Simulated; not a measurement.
# Mo4Al4B4, PBE: a self-consistent calculation at fixed positions

Program: an electronic-structure code (development build), plane waves with its own PAW datasets. The cell is a slab in vacuum. It was generated, and needn't be a real material.

## Input

Lengths are in Å, energies in eV and positions fractional. Keys for the starting density, mixing and convergence are left out.

```yaml
crystal:
  lattice:
    - [7.613, 0.0, 0.0]
    - [-0.032455, 3.00161, 0.0]
    - [0.0, 0.0, 15.469566]
  atoms:
    - { symbol: Mo, position: [0.269695, 0.728456, 0.179182] }
    - { symbol: Mo, position: [0.362013, 0.668892, 0.37916] }
    - { symbol: Mo, position: [0.830802, 0.246734, 0.014944] }
    - { symbol: Mo, position: [0.925691, 0.233593, 0.209925] }
    - { symbol: Al, position: [0.674364, 0.740283, 0.133861] }
    - { symbol: Al, position: [0.768248, 0.705789, 0.335776] }
    - { symbol: Al, position: [0.421511, 0.210171, 0.061592] }
    - { symbol: Al, position: [0.518753, 0.194057, 0.257329] }
    - { symbol: B, position: [0.112041, 0.223918, 0.09385] }
    - { symbol: B, position: [0.204785, 0.194496, 0.288074] }
    - { symbol: B, position: [0.981914, 0.715575, 0.105075] }
    - { symbol: B, position: [0.081862, 0.682061, 0.302085] }
kpoints:
  mp_grid: { grid: [3, 6, 1], shift: [0.5, 0.5, 0.0] }
magnetization:
  spin_polarized: false
scf:
  occupations: { method: fermi_dirac }
  lower_state_search: "off"
hamiltonian:
  pseudopotentials: { kind: paw }
  xc: pbe
basis:
  ecutwfc: 420
```

## Result

- Free energy: -22593.1334 eV per cell, -1882.7611 eV per atom (its zero depends on the PAW datasets)
- Energy extrapolated to zero smearing: -22592.9924 eV per cell
- Valence electrons: 80
- k-points at the start of the run: 9
- Spin: not polarised

Electrons near each atom are the smooth valence density's integral over a sphere (radii in Å: Mo 1.40, Al 1.40, B 1.15). The spheres may overlap, only waves up to 11 Å⁻¹ are summed, and the values aren't ionic charges.

| Atom | Electrons |
|---|---|
| Mo 1 | 13.00 |
| Mo 2 | 12.50 |
| Mo 3 | 12.54 |
| Mo 4 | 13.01 |
| Al 5 | 2.48 |
| Al 6 | 2.03 |
| Al 7 | 2.13 |
| Al 8 | 2.44 |
| B 9 | 3.07 |
| B 10 | 3.21 |
| B 11 | 3.25 |
| B 12 | 3.04 |

Long-wave Fourier components of the smooth valence density, as the integral over the cell of the density times exp(-iG·r), in electrons:

| h k l | d, Å | Re | Im |
|---|---|---|---|
| 0 0 1 | 15.470 | 19.0 | -53.6 |
| 0 0 2 | 7.735 | -10.9 | -9.66 |
| 1 0 0 | 7.613 | 10.2 | -7.13 |
| 1 0 1 | 6.830 | 1.79 | 6.22 |
| 1 0 -1 | 6.830 | 26.3 | 19.0 |
| 1 0 2 | 5.426 | 1.20 | -0.10 |
| 1 0 -2 | 5.426 | -7.56 | 25.4 |
| 0 0 3 | 5.157 | 2.83 | -3.26 |
| 1 0 3 | 4.269 | -7.15 | 16.3 |
| 1 0 -3 | 4.269 | -0.57 | 0.28 |
| 0 0 4 | 3.867 | 0.39 | 6.96 |
| 2 0 0 | 3.806 | -8.53 | 23.1 |
| 2 0 1 | 3.696 | 8.89 | 7.51 |
| 2 0 -1 | 3.696 | -17.0 | 0.03 |

This state isn't known to be the ground state.
